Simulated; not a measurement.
# Lu6PbAs2, a composed functional: a self-consistent calculation at fixed positions

Program: an electronic-structure code (development build), plane waves with its own PAW datasets. The cell is a known structure type with other elements put in, at an estimated volume. It was generated, and needn't be a real material.

## Input

Lengths are in Å, energies in eV and positions fractional. Keys for the starting density, mixing and convergence are left out.

```yaml
crystal:
  lattice:
    - [4.007451, 6.941107, 0.0]
    - [-4.007451, 6.941107, 0.0]
    - [0.0, 0.0, 4.305926]
  atoms:
    - { symbol: Lu, position: [0.2407, 0.7593, 0.0] }
    - { symbol: Lu, position: [0.7593, 0.0, 0.0] }
    - { symbol: Lu, position: [0.0, 0.2407, 0.0] }
    - { symbol: Pb, position: [0.0, 0.0, 0.5] }
    - { symbol: Lu, position: [0.6041, 0.3959, 0.5] }
    - { symbol: Lu, position: [0.3959, 0.0, 0.5] }
    - { symbol: Lu, position: [0.0, 0.6041, 0.5] }
    - { symbol: As, position: [0.3333, 0.3334, 0.0] }
    - { symbol: As, position: [0.6667, 0.6666, 0.0] }
kpoints:
  mp_grid: { grid: [3, 3, 4], shift: [0.0, 0.0, 0.5] }
magnetization:
  spin_polarized: false
scf:
  occupations: { method: fermi_dirac }
  lower_state_search: "off"
hamiltonian:
  pseudopotentials: { kind: paw }
  xc: { exchange: r2scan, correlation: pbe }
basis:
  ecutwfc: 500
```

## Result

- Free energy: -110101.2847 eV per cell, -12233.4761 eV per atom (its zero depends on the PAW datasets)
- Energy extrapolated to zero smearing: -110101.1420 eV per cell
- Valence electrons: 194
- k-points at the start of the run: 8
- Spin: not polarised

Electrons near each atom are the smooth valence density's integral over a sphere (radii in Å: Lu 1.40, Pb 1.40, As 1.40). The spheres may overlap, only waves up to 11 Å⁻¹ are summed, and the values aren't ionic charges.

| Atom | Electrons |
|---|---|
| Lu 1 | 22.90 |
| Lu 2 | 22.90 |
| Lu 3 | 22.90 |
| Pb 4 | 12.50 |
| Lu 5 | 22.69 |
| Lu 6 | 22.69 |
| Lu 7 | 22.69 |
| As 8 | 14.03 |
| As 9 | 14.03 |

Long-wave Fourier components of the smooth valence density, as its integral over the cell times exp(-iG·r), in electrons:

| h k l | d, Å | Re | Im |
|---|---|---|---|
| 0 1 0 | 6.941 | 10.7 | 0.00 |
| 1 1 0 | 6.941 | 10.7 | 0.00 |
| 1 0 0 | 6.941 | 10.7 | 0.00 |
| 0 0 1 | 4.306 | 14.5 | 0.00 |
| 1 2 0 | 4.008 | -10.1 | -5.89 |
| 1 -1 0 | 4.008 | -10.1 | -5.89 |
| 2 1 0 | 4.008 | -10.1 | 5.89 |
| 0 1 1 | 3.659 | 12.1 | 0.00 |
| 0 1 -1 | 3.659 | 12.1 | 0.00 |
| 1 0 1 | 3.659 | 12.1 | 0.00 |
| 1 0 -1 | 3.659 | 12.1 | 0.00 |
| 1 1 1 | 3.659 | 12.1 | 0.00 |
| 1 1 -1 | 3.659 | 12.1 | 0.00 |
| 0 2 0 | 3.471 | 7.34 | 0.00 |

This state isn't known to be the ground state.
